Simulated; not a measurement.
# Hf8O16, PBE +U: a self-consistent calculation at fixed positions

Program: an electronic-structure code (development build), plane waves with its own PAW datasets. The cell is a crystal's, with a point defect. It was generated, and needn't be a real material.

## Input

Lengths are in Å, energies in eV and positions fractional. Keys for the starting density, mixing and convergence are left out.

```yaml
crystal:
  lattice:
    - [0.0, 5.14485569, 5.14485569]
    - [5.14485569, 0.0, 5.14485569]
    - [5.14485569, 5.14485569, 0.0]
  atoms:
    - { symbol: Hf, position: [0.004323823, 0.004323823, 0.004323823] }
    - { symbol: Hf, position: [0.004323823, 0.004323823, 0.487028531] }
    - { symbol: Hf, position: [0.004323823, 0.487028531, 0.004323823] }
    - { symbol: Hf, position: [0.0, 0.5, 0.5] }
    - { symbol: Hf, position: [0.487028531, 0.004323823, 0.004323823] }
    - { symbol: Hf, position: [0.5, 0.0, 0.5] }
    - { symbol: Hf, position: [0.5, 0.5, 0.0] }
    - { symbol: Hf, position: [0.5, 0.5, 0.5] }
    - { symbol: O, position: [0.125, 0.125, 0.125] }
    - { symbol: O, position: [0.125, 0.125, 0.625] }
    - { symbol: O, position: [0.125, 0.625, 0.125] }
    - { symbol: O, position: [0.125, 0.625, 0.625] }
    - { symbol: O, position: [0.625, 0.125, 0.125] }
    - { symbol: O, position: [0.625, 0.125, 0.625] }
    - { symbol: O, position: [0.625, 0.625, 0.125] }
    - { symbol: O, position: [0.625, 0.625, 0.625] }
    - { symbol: O, position: [0.375, 0.375, 0.375] }
    - { symbol: O, position: [0.375, 0.375, 0.875] }
    - { symbol: O, position: [0.375, 0.875, 0.375] }
    - { symbol: O, position: [0.375, 0.875, 0.875] }
    - { symbol: O, position: [0.875, 0.375, 0.375] }
    - { symbol: O, position: [0.875, 0.375, 0.875] }
    - { symbol: O, position: [0.875, 0.875, 0.375] }
    - { symbol: O, position: [0.875, 0.875, 0.875], spin: 1.0 }
kpoints:
  mp_grid: { grid: [3, 3, 3], shift: [0.0, 0.0, 0.0] }
magnetization:
  spin_polarized: true
scf:
  occupations: { method: fermi_dirac }
hamiltonian:
  pseudopotentials: { kind: paw }
  xc: pbe
  hubbard:
    projectors: all-electron-ortho-atomic
    sites: [{ species: O, l: p, u_eff: 6.32 }]
basis:
  ecutwfc: 420
total_charge: 1
```

## Result

- Free energy: -134864.6335 eV per cell, -5619.3597 eV per atom (its zero depends on the PAW datasets)
- Energy extrapolated to zero smearing: -134864.6308 eV per cell
- Valence electrons: 303
- k-points at the start of the run: 14 (the crystal's symmetry wasn't imposed)
- Spin: collinear

Electrons near each atom are the smooth valence density's integral over a sphere (radii in Å: Hf 1.40, O 0.95). The spheres may overlap, only waves up to 11 Å⁻¹ are summed, and the values aren't ionic charges. The spin moments are the program's own, from other spheres that don't overlap.

| Atom | Electrons | Spin moment, μB |
|---|---|---|
| Hf 1 | 23.83 | 0.00 |
| Hf 2 | 23.83 | 0.00 |
| Hf 3 | 23.83 | 0.00 |
| Hf 4 | 23.81 | 0.00 |
| Hf 5 | 23.83 | 0.00 |
| Hf 6 | 23.81 | 0.00 |
| Hf 7 | 23.81 | 0.00 |
| Hf 8 | 23.81 | 0.00 |
| O 9 | 5.92 | 0.02 |
| O 10 | 5.85 | 0.00 |
| O 11 | 5.83 | 0.11 |
| O 12 | 5.85 | 0.00 |
| O 13 | 5.85 | 0.00 |
| O 14 | 5.83 | 0.11 |
| O 15 | 5.85 | 0.00 |
| O 16 | 5.86 | 0.00 |
| O 17 | 5.86 | 0.03 |
| O 18 | 5.87 | 0.00 |
| O 19 | 5.87 | 0.00 |
| O 20 | 5.87 | 0.00 |
| O 21 | 5.87 | 0.00 |
| O 22 | 5.87 | 0.00 |
| O 23 | 5.87 | 0.00 |
| O 24 | 5.61 | 0.71 |

Long-wave Fourier components of the smooth valence density, as its integral over the cell times exp(-iG·r), in electrons:

| h k l | d, Å | Re | Im |
|---|---|---|---|
| 0 0 1 | 5.941 | -0.12 | -3.77 |
| 0 1 0 | 5.941 | -0.12 | -3.77 |
| 1 0 0 | 5.941 | -0.12 | -3.77 |
| 1 1 1 | 5.941 | 0.12 | -3.77 |
| 0 1 1 | 5.145 | 0.00 | -4.95 |
| 1 0 1 | 5.145 | 0.00 | -4.78 |
| 1 1 0 | 5.145 | 0.00 | -4.95 |
| 0 1 -1 | 3.638 | 0.04 | 0.00 |
| 1 0 -1 | 3.638 | -0.16 | 0.00 |
| 1 1 2 | 3.638 | -0.04 | 0.00 |
| 1 2 1 | 3.638 | 0.16 | 0.00 |
| 1 -1 0 | 3.638 | 0.04 | 0.00 |
| 2 1 1 | 3.638 | -0.04 | 0.00 |
| 0 1 2 | 3.103 | -0.08 | -1.11 |

This state isn't known to be the ground state.
